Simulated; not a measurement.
# Bi4O6C2, PBE: a self-consistent calculation at fixed positions

Program: an electronic-structure code (development build), plane waves with its own PAW datasets. The cell is a known structure type with other elements put in, then strained and with its atoms displaced. It was generated, and needn't be a real material.

## Input

Lengths are in Å, energies in eV and positions fractional. Keys for the starting density, mixing and convergence are left out.

```yaml
crystal:
  lattice:
    - [0.023892, 5.229041, -0.110183]
    - [6.072013, -2.586638, 0.103784]
    - [-2.251502, 2.734859, -6.305163]
  atoms:
    - { symbol: Bi, position: [0.068278, 0.829652, 0.691075] }
    - { symbol: Bi, position: [0.934832, 0.169957, 0.3052] }
    - { symbol: Bi, position: [0.361996, 0.463357, 0.739948] }
    - { symbol: Bi, position: [0.633467, 0.524001, 0.252447] }
    - { symbol: O, position: [0.375552, 0.204588, 0.998355] }
    - { symbol: O, position: [0.170075, 0.799257, 0.99946] }
    - { symbol: O, position: [0.625396, 0.800432, 0.993171] }
    - { symbol: O, position: [0.826391, 0.192316, 0.992163] }
    - { symbol: O, position: [0.670282, 0.000517, 0.678162] }
    - { symbol: O, position: [0.339072, 0.00338, 0.328596] }
    - { symbol: C, position: [0.609478, 0.134707, 0.893141] }
    - { symbol: C, position: [0.379926, 0.874348, 0.106787] }
kpoints:
  mp_grid: { grid: [4, 3, 3], shift: [0.5, 0.0, 0.0] }
magnetization:
  spin_polarized: false
scf:
  occupations: { method: fermi_dirac, width: 0.0201 }
  lower_state_search: "off"
hamiltonian:
  pseudopotentials: { kind: paw }
  xc: pbe
basis:
  ecutwfc: 420
```

## Result

- Free energy: -53483.1832 eV per cell, -4456.9319 eV per atom (its zero depends on the PAW datasets)
- Energy extrapolated to zero smearing: -53483.1811 eV per cell
- Valence electrons: 104
- k-points at the start of the run: 18
- Spin: not polarised

Electrons near each atom are the smooth valence density's integral over a sphere (radii in Å: Bi 1.40, O 0.95, C 1.06). The spheres may overlap, only waves up to 11 Å⁻¹ are summed, and the values aren't ionic charges.

| Atom | Electrons |
|---|---|
| Bi 1 | 12.53 |
| Bi 2 | 12.54 |
| Bi 3 | 12.66 |
| Bi 4 | 12.68 |
| O 5 | 5.92 |
| O 6 | 5.78 |
| O 7 | 5.83 |
| O 8 | 5.77 |
| O 9 | 5.74 |
| O 10 | 5.69 |
| C 11 | 5.24 |
| C 12 | 4.95 |

Long-wave Fourier components of the smooth valence density, as its integral over the cell times exp(-iG·r), in electrons:

| h k l | d, Å | Re | Im |
|---|---|---|---|
| 0 0 1 | 6.228 | 12.6 | 0.58 |
| 0 1 0 | 5.703 | 10.1 | -1.14 |
| 0 1 -1 | 5.205 | 14.1 | -0.41 |
| 1 -1 1 | 4.697 | -6.92 | 0.12 |
| 1 0 0 | 4.644 | -6.67 | -0.28 |
| 1 0 1 | 4.320 | 3.84 | 0.74 |
| 1 -1 0 | 4.162 | 5.29 | -0.47 |
| 0 1 1 | 3.624 | -7.46 | 0.30 |
| 1 -1 2 | 3.440 | -19.7 | -1.02 |
| 1 0 -1 | 3.320 | -18.0 | 0.43 |
| 0 1 -2 | 3.251 | -1.51 | -0.14 |
| 1 1 0 | 3.219 | 17.8 | 1.04 |
| 1 -2 1 | 3.185 | 17.2 | 0.40 |
| 0 0 2 | 3.114 | -14.9 | 0.10 |

This state isn't known to be the ground state.
